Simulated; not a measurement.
# Tb2O8Cr2, r2SCAN: a self-consistent calculation at fixed positions

Program: an electronic-structure code (development build), plane waves with its own PAW datasets. The cell is a known structure type with other elements put in, at an estimated volume. It was generated, and needn't be a real material.

## Input

Lengths are in Å, energies in eV and positions fractional. Keys for the starting density, mixing and convergence are left out.

```yaml
crystal:
  lattice:
    - [-3.54360192, 3.54360192, 3.12477084]
    - [3.54360192, -3.54360192, 3.12477084]
    - [3.54360192, 3.54360192, -3.12477084]
  atoms:
    - { symbol: Tb, position: [0.0, 0.0, 0.0] }
    - { symbol: Tb, position: [0.75, 0.25, 0.5] }
    - { symbol: O, position: [0.511, 0.326, 0.185] }
    - { symbol: O, position: [0.076, 0.391, 0.315] }
    - { symbol: O, position: [0.141, 0.326, 0.815] }
    - { symbol: O, position: [0.076, 0.761, 0.685] }
    - { symbol: O, position: [0.239, 0.924, 0.315] }
    - { symbol: O, position: [0.674, 0.489, 0.815] }
    - { symbol: O, position: [0.609, 0.924, 0.685] }
    - { symbol: O, position: [0.674, 0.859, 0.185] }
    - { symbol: Cr, position: [0.5, 0.5, 0.0] }
    - { symbol: Cr, position: [0.25, 0.75, 0.5] }
kpoints:
  mp_grid: { grid: [4, 4, 4], shift: [0.5, 0.5, 0.5] }
magnetization:
  spin_polarized: false
scf:
  occupations: { method: fermi_dirac }
  lower_state_search: standard
hamiltonian:
  pseudopotentials: { kind: paw }
  xc: r2scan
basis:
  ecutwfc: 500
```

## Result

- Free energy: -31228.3714 eV per cell, -2602.3643 eV per atom (its zero depends on the PAW datasets)
- Energy extrapolated to zero smearing: -31228.1794 eV per cell
- Valence electrons: 114
- k-points at the start of the run: 32 (the crystal's symmetry wasn't imposed)
- Spin: not polarised

Electrons near each atom are the smooth valence density's integral over a sphere (radii in Å: Tb 1.40, O 0.95, Cr 1.40). The spheres may overlap, only waves up to 11 Å⁻¹ are summed, and the values aren't ionic charges.

| Atom | Electrons |
|---|---|
| Tb 1 | 16.86 |
| Tb 2 | 16.86 |
| O 3 | 5.75 |
| O 4 | 5.75 |
| O 5 | 5.75 |
| O 6 | 5.75 |
| O 7 | 5.75 |
| O 8 | 5.75 |
| O 9 | 5.75 |
| O 10 | 5.75 |
| Cr 11 | 16.01 |
| Cr 12 | 16.01 |

Long-wave Fourier components of the smooth valence density, as its integral over the cell times exp(-iG·r), in electrons:

| h k l | d, Å | Re | Im |
|---|---|---|---|
| 0 0 1 | 5.011 | 0.00 | -0.03 |
| 0 1 0 | 4.687 | 2.37 | -2.37 |
| 0 1 -1 | 4.687 | 2.37 | 2.37 |
| 1 0 0 | 4.687 | 2.36 | 2.36 |
| 1 0 -1 | 4.687 | 2.36 | -2.36 |
| 1 -1 1 | 3.544 | 52.1 | 0.00 |
| 1 -1 -1 | 3.544 | 52.1 | 0.00 |
| 0 1 1 | 2.827 | -4.94 | -4.94 |
| 0 1 -2 | 2.827 | -4.94 | 4.94 |
| 1 0 1 | 2.827 | -4.90 | 4.90 |
| 1 0 -2 | 2.827 | -4.90 | -4.90 |
| 1 -2 0 | 2.827 | -4.92 | 4.92 |
| 1 -2 1 | 2.827 | -4.92 | -4.92 |
| 2 -1 0 | 2.827 | -4.91 | 4.91 |

This state isn't known to be the ground state.
